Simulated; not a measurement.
# NdNb3, PBE: a self-consistent calculation at fixed positions

Program: an electronic-structure code (development build), plane waves with its own PAW datasets. The cell is a known structure type with other elements put in, then strained and with its atoms displaced. It was generated, and needn't be a real material.

## Input

Lengths are in Å, energies in eV and positions fractional. Keys for the starting density, mixing and convergence are left out.

```yaml
crystal:
  lattice:
    - [4.075733, 0.060804, -0.023016]
    - [0.060804, 4.270433, -0.147571]
    - [-0.023016, -0.147571, 4.391974]
  atoms:
    - { symbol: Nd, position: [0.990917, 0.004053, 0.023882] }
    - { symbol: Nb, position: [0.078908, 0.499867, 0.504727] }
    - { symbol: Nb, position: [0.5051, 0.994033, 0.533997] }
    - { symbol: Nb, position: [0.492603, 0.502397, 0.989346] }
kpoints:
  mp_grid: { grid: [5, 4, 4], shift: [0.5, 0.0, 0.5] }
magnetization:
  spin_polarized: false
scf:
  occupations: { method: fermi_dirac }
  lower_state_search: "off"
hamiltonian:
  pseudopotentials: { kind: paw }
  xc: pbe
basis:
  ecutwfc: 420
```

## Result

- Free energy: -20984.5003 eV per cell, -5246.1251 eV per atom (its zero depends on the PAW datasets)
- Energy extrapolated to zero smearing: -20984.2518 eV per cell
- Valence electrons: 53
- k-points at the start of the run: 40
- Spin: not polarised

Electrons near each atom are the smooth valence density's integral over a sphere (radii in Å: Nd 1.40, Nb 1.40). The spheres may overlap, only waves up to 11 Å⁻¹ are summed, and the values aren't ionic charges.

| Atom | Electrons |
|---|---|
| Nd 1 | 12.04 |
| Nb 2 | 11.56 |
| Nb 3 | 11.54 |
| Nb 4 | 11.56 |

Long-wave Fourier components of the smooth valence density, as its integral over the cell times exp(-iG·r), in electrons:

| h k l | d, Å | Re | Im |
|---|---|---|---|
| 0 0 1 | 4.384 | 0.26 | 1.51 |
| 0 1 0 | 4.262 | 0.11 | 0.24 |
| 1 0 0 | 4.074 | -1.03 | -3.97 |
| 0 1 -1 | 3.165 | 0.00 | -0.10 |
| 1 0 -1 | 2.999 | 0.24 | 5.83 |
| 1 1 0 | 2.988 | 0.57 | 3.63 |
| 1 0 1 | 2.971 | 0.48 | 0.39 |
| 0 1 1 | 2.957 | -0.23 | -0.51 |
| 1 -1 0 | 2.904 | 0.51 | 4.53 |
| 1 1 -1 | 2.534 | 20.7 | -0.54 |
| 1 -1 1 | 2.466 | 19.6 | -3.75 |
| 1 1 1 | 2.409 | 19.0 | -3.61 |
| 1 -1 -1 | 2.378 | 18.7 | -0.47 |
| 0 0 2 | 2.192 | 16.3 | -2.61 |

This state isn't known to be the ground state.
